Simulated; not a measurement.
# F, PBEsol: a self-consistent calculation at fixed positions

Program: an electronic-structure code (development build), plane waves with its own PAW datasets. The system is an isolated atom, molecule or cluster in a periodic box.

## Input

Lengths are in Å, energies in eV and positions fractional. Keys for the starting density, mixing and convergence are left out.

```yaml
crystal:
  lattice:
    - [10.437373, 0.0, 0.0]
    - [0.0, 8.916171, 0.0]
    - [0.0, 0.0, 10.351747]
  atoms:
    - { symbol: F, position: [0.461308, 0.67239, 0.635528] }
kpoints:
  mp_grid: { grid: [1, 1, 1], shift: [0.0, 0.0, 0.0] }
magnetization:
  spin_polarized: false
scf:
  occupations: { method: methfessel_paxton, width: 0.0491 }
  lower_state_search: "off"
hamiltonian:
  pseudopotentials: { kind: paw }
  xc: pbesol
basis:
  ecutwfc: 420
```

## Result

- Free energy: -795.7077 eV per cell, -795.7077 eV per atom (its zero depends on the PAW datasets)
- Energy extrapolated to zero smearing: -795.7024 eV per cell
- Valence electrons: 7
- k-points at the start of the run: 1
- Spin: not polarised

Electrons near each atom are the smooth valence density's integral over a sphere (radii in Å: F 0.96). The spheres may overlap, only waves up to 11 Å⁻¹ are summed, and the values aren't ionic charges.

| Atom | Electrons |
|---|---|
| F 1 | 6.24 |

Long-wave Fourier components of the smooth valence density, as its integral over the cell times exp(-iG·r), in electrons:

| h k l | d, Å | Re | Im |
|---|---|---|---|
| 1 0 0 | 10.437 | -6.62 | -1.64 |
| 0 0 1 | 10.352 | -4.49 | 5.13 |
| 0 1 0 | 8.916 | -3.17 | 5.97 |
| 1 0 1 | 7.350 | 5.46 | -3.80 |
| 1 0 -1 | 7.350 | 3.05 | 5.91 |
| 1 1 0 | 6.779 | 4.40 | -4.91 |
| 1 -1 0 | 6.779 | 1.60 | 6.40 |
| 0 1 1 | 6.756 | -2.34 | -6.16 |
| 0 1 -1 | 6.756 | 6.41 | -1.51 |
| 1 1 1 | 5.671 | 0.77 | 6.38 |
| 1 1 -1 | 5.671 | -6.43 | -0.07 |
| 1 -1 1 | 5.671 | -5.72 | -2.94 |
| 1 -1 -1 | 5.671 | 3.67 | -5.28 |
| 2 0 0 | 5.219 | 5.60 | 2.96 |

This state isn't known to be the ground state.
